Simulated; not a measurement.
# Sb4La2, r2SCAN: a self-consistent calculation at fixed positions

Program: an electronic-structure code (development build), plane waves with its own PAW datasets. The cell is a known structure type with other elements put in, at an estimated volume. It was generated, and needn't be a real material.

## Input

Lengths are in Å, energies in eV and positions fractional. Keys for the starting density, mixing and convergence are left out.

```yaml
crystal:
  lattice:
    - [4.505164, 0.0, 0.0]
    - [0.0, 4.505164, 0.0]
    - [0.0, 0.0, 9.028572]
  atoms:
    - { symbol: Sb, position: [0.0, 0.0, 0.0] }
    - { symbol: Sb, position: [0.5, 0.5, 0.0] }
    - { symbol: Sb, position: [0.5, 0.0, 0.643] }
    - { symbol: Sb, position: [0.0, 0.5, 0.357] }
    - { symbol: La, position: [0.5, 0.0, 0.28] }
    - { symbol: La, position: [0.0, 0.5, 0.72] }
kpoints:
  mp_grid: { grid: [4, 4, 2], shift: [0.0, 0.0, 0.5] }
magnetization:
  spin_polarized: false
scf:
  occupations: { method: fermi_dirac }
  lower_state_search: "off"
hamiltonian:
  pseudopotentials: { kind: paw }
  xc: r2scan
basis:
  ecutwfc: 500
```

## Result

- Free energy: -38531.3431 eV per cell, -6421.8905 eV per atom (its zero depends on the PAW datasets)
- Energy extrapolated to zero smearing: -38531.2818 eV per cell
- Valence electrons: 82
- k-points at the start of the run: 6
- Spin: not polarised

Electrons near each atom are the smooth valence density's integral over a sphere (radii in Å: Sb 1.40, La 1.40). The spheres may overlap, only waves up to 11 Å⁻¹ are summed, and the values aren't ionic charges.

| Atom | Electrons |
|---|---|
| Sb 1 | 13.07 |
| Sb 2 | 13.07 |
| Sb 3 | 13.16 |
| Sb 4 | 13.16 |
| La 5 | 8.20 |
| La 6 | 8.20 |

Long-wave Fourier components of the smooth valence density, as the integral over the cell of the density times exp(-iG·r), in electrons:

| h k l | d, Å | Re | Im |
|---|---|---|---|
| 0 0 1 | 9.029 | 6.86 | 0.00 |
| 0 0 2 | 4.514 | 5.38 | 0.00 |
| 0 1 1 | 4.031 | 0.00 | 5.47 |
| 0 1 -1 | 4.031 | 0.00 | -5.47 |
| 1 0 1 | 4.031 | 0.00 | -5.47 |
| 1 0 -1 | 4.031 | 0.00 | 5.47 |
| 0 1 2 | 3.189 | 0.00 | -15.1 |
| 0 1 -2 | 3.189 | 0.00 | 15.1 |
| 1 0 2 | 3.189 | 0.00 | 15.1 |
| 1 0 -2 | 3.189 | 0.00 | -15.1 |
| 1 1 0 | 3.186 | -8.62 | 0.00 |
| 1 -1 0 | 3.186 | -8.62 | 0.00 |
| 0 0 3 | 3.010 | 37.9 | 0.00 |
| 1 1 1 | 3.004 | 30.3 | 0.00 |

This state isn't known to be the ground state.
